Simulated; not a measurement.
# Cs2Co2Cl6, PBE: a self-consistent calculation at fixed positions

Program: an electronic-structure code (development build), plane waves with its own PAW datasets. The cell is disordered. It was generated, and needn't be a real material.

## Input

Lengths are in Å, energies in eV and positions fractional. Keys for the starting density, mixing and convergence are left out.

```yaml
crystal:
  lattice:
    - [6.012423, 0.593681, 0.325989]
    - [-0.321637, 8.122176, -0.139451]
    - [-0.019936, 0.952813, 5.535852]
  atoms:
    - { symbol: Cs, position: [0.586837, 0.761146, 0.286984] }
    - { symbol: Cs, position: [0.655948, 0.365237, 0.87133] }
    - { symbol: Co, position: [0.073355, 0.925772, 0.434169] }
    - { symbol: Co, position: [0.048112, 0.029531, 0.946489] }
    - { symbol: Cl, position: [0.861967, 0.745354, 0.775777] }
    - { symbol: Cl, position: [0.822813, 0.18682, 0.398969] }
    - { symbol: Cl, position: [0.137988, 0.552217, 0.200982] }
    - { symbol: Cl, position: [0.202633, 0.246597, 0.217853] }
    - { symbol: Cl, position: [0.233, 0.632935, 0.748472] }
    - { symbol: Cl, position: [0.172152, 0.29102, 0.641009] }
kpoints:
  mp_grid: { grid: [3, 3, 3], shift: [0.0, 0.0, 0.5] }
magnetization:
  spin_polarized: false
scf:
  occupations: { method: fermi_dirac }
  lower_state_search: "off"
hamiltonian:
  pseudopotentials: { kind: paw }
  xc: pbe
basis:
  ecutwfc: 420
```

## Result

- Free energy: -28069.0640 eV per cell, -2806.9064 eV per atom (its zero depends on the PAW datasets)
- Energy extrapolated to zero smearing: -28068.7185 eV per cell
- Valence electrons: 94
- k-points at the start of the run: 14
- Spin: not polarised

Electrons near each atom are the smooth valence density's integral over a sphere (radii in Å: Cs 1.40, Co 1.39, Cl 1.28). The spheres may overlap, only waves up to 11 Å⁻¹ are summed, and the values aren't ionic charges.

| Atom | Electrons |
|---|---|
| Cs 1 | 6.70 |
| Cs 2 | 6.71 |
| Co 3 | 15.95 |
| Co 4 | 15.84 |
| Cl 5 | 6.21 |
| Cl 6 | 6.21 |
| Cl 7 | 6.14 |
| Cl 8 | 6.14 |
| Cl 9 | 6.18 |
| Cl 10 | 6.13 |

Long-wave Fourier components of the smooth valence density, as its integral over the cell times exp(-iG·r), in electrons:

| h k l | d, Å | Re | Im |
|---|---|---|---|
| 0 1 0 | 8.025 | 16.3 | 0.84 |
| 1 0 0 | 6.030 | 34.8 | -14.1 |
| 0 0 1 | 5.542 | -1.24 | -1.28 |
| 1 1 0 | 4.937 | 22.9 | -2.99 |
| 0 1 1 | 4.917 | -3.11 | -10.4 |
| 1 -1 0 | 4.713 | 25.1 | -2.53 |
| 0 1 -1 | 4.271 | -3.18 | -0.57 |
| 1 0 1 | 4.204 | -3.79 | 2.77 |
| 0 2 0 | 4.013 | 2.50 | 2.16 |
| 1 1 1 | 3.972 | -4.22 | -0.14 |
| 1 0 -1 | 3.967 | 1.42 | 0.69 |
| 1 -1 -1 | 3.667 | -1.02 | -1.45 |
| 1 -1 1 | 3.517 | 10.1 | 2.89 |
| 0 2 1 | 3.509 | 11.1 | -12.0 |

This state isn't known to be the ground state.
